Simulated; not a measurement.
# C8Cs4As2Li2, PBE: a self-consistent calculation at fixed positions

Program: an electronic-structure code (development build), plane waves with its own PAW datasets. The cell is a known structure type with other elements put in, then strained and with its atoms displaced. It was generated, and needn't be a real material.

## Input

Lengths are in Å, energies in eV and positions fractional. Keys for the starting density, mixing and convergence are left out.

```yaml
crystal:
  lattice:
    - [6.07064, -0.024118, -0.073096]
    - [3.060057, -6.052135, -0.003609]
    - [0.100464, 0.044139, -7.81459]
  atoms:
    - { symbol: C, position: [0.32893, 0.28937, 0.356115] }
    - { symbol: C, position: [0.637688, 0.738324, 0.871095] }
    - { symbol: Cs, position: [0.386346, 0.206559, 0.019668] }
    - { symbol: Cs, position: [0.607485, 0.79011, 0.49999] }
    - { symbol: C, position: [0.137978, 0.674798, 0.501945] }
    - { symbol: C, position: [0.841032, 0.334477, 0.018575] }
    - { symbol: As, position: [0.315163, 0.395774, 0.549142] }
    - { symbol: As, position: [0.693095, 0.592362, 0.052872] }
    - { symbol: Li, position: [0.779099, 0.444312, 0.753801] }
    - { symbol: Li, position: [0.184708, 0.584843, 0.247894] }
    - { symbol: C, position: [0.126952, 0.300248, 0.655613] }
    - { symbol: C, position: [0.904901, 0.682103, 0.155755] }
    - { symbol: C, position: [0.580555, 0.313856, 0.670295] }
    - { symbol: C, position: [0.404966, 0.683749, 0.17168] }
    - { symbol: Cs, position: [0.910901, 0.121415, 0.345592] }
    - { symbol: Cs, position: [0.042612, 0.868735, 0.846964] }
kpoints:
  mp_grid: { grid: [4, 3, 3], shift: [0.5, 0.0, 0.0] }
magnetization:
  spin_polarized: false
scf:
  occupations: { method: fermi_dirac }
  lower_state_search: "off"
hamiltonian:
  pseudopotentials: { kind: paw }
  xc: pbe
basis:
  ecutwfc: 420
```

## Result

- Free energy: -34777.0114 eV per cell, -2173.5632 eV per atom (its zero depends on the PAW datasets)
- Energy extrapolated to zero smearing: -34776.8239 eV per cell
- Valence electrons: 104
- k-points at the start of the run: 18
- Spin: not polarised

Electrons near each atom are the smooth valence density's integral over a sphere (radii in Å: C 1.06, Cs 1.40, As 1.40, Li 1.40). The spheres may overlap, only waves up to 11 Å⁻¹ are summed, and the values aren't ionic charges.

| Atom | Electrons |
|---|---|
| C 1 | 3.84 |
| C 2 | 3.78 |
| Cs 3 | 6.76 |
| Cs 4 | 6.74 |
| C 5 | 3.65 |
| C 6 | 3.99 |
| As 7 | 16.36 |
| As 8 | 16.40 |
| Li 9 | 3.77 |
| Li 10 | 4.49 |
| C 11 | 3.61 |
| C 12 | 3.56 |
| C 13 | 3.66 |
| C 14 | 3.58 |
| Cs 15 | 6.73 |
| Cs 16 | 6.73 |

Long-wave Fourier components of the smooth valence density, as its integral over the cell times exp(-iG·r), in electrons:

| h k l | d, Å | Re | Im |
|---|---|---|---|
| 0 0 1 | 7.812 | 0.26 | -1.89 |
| 0 1 0 | 6.040 | -23.4 | -0.07 |
| 1 1 0 | 5.441 | -6.53 | 2.27 |
| 1 0 0 | 5.405 | -6.82 | 0.94 |
| 0 1 -1 | 4.804 | -5.02 | 11.3 |
| 0 1 1 | 4.753 | 3.93 | 12.9 |
| 1 0 1 | 4.503 | 2.99 | 20.9 |
| 1 1 1 | 4.502 | -3.24 | -23.1 |
| 1 1 -1 | 4.429 | 3.27 | -22.7 |
| 1 0 -1 | 4.389 | -1.64 | 22.0 |
| 0 0 2 | 3.906 | 19.2 | -11.6 |
| 1 2 0 | 3.368 | 18.3 | 1.24 |
| 1 -1 0 | 3.342 | 21.1 | -1.20 |
| 0 1 -2 | 3.297 | -8.67 | -18.1 |

This state isn't known to be the ground state.
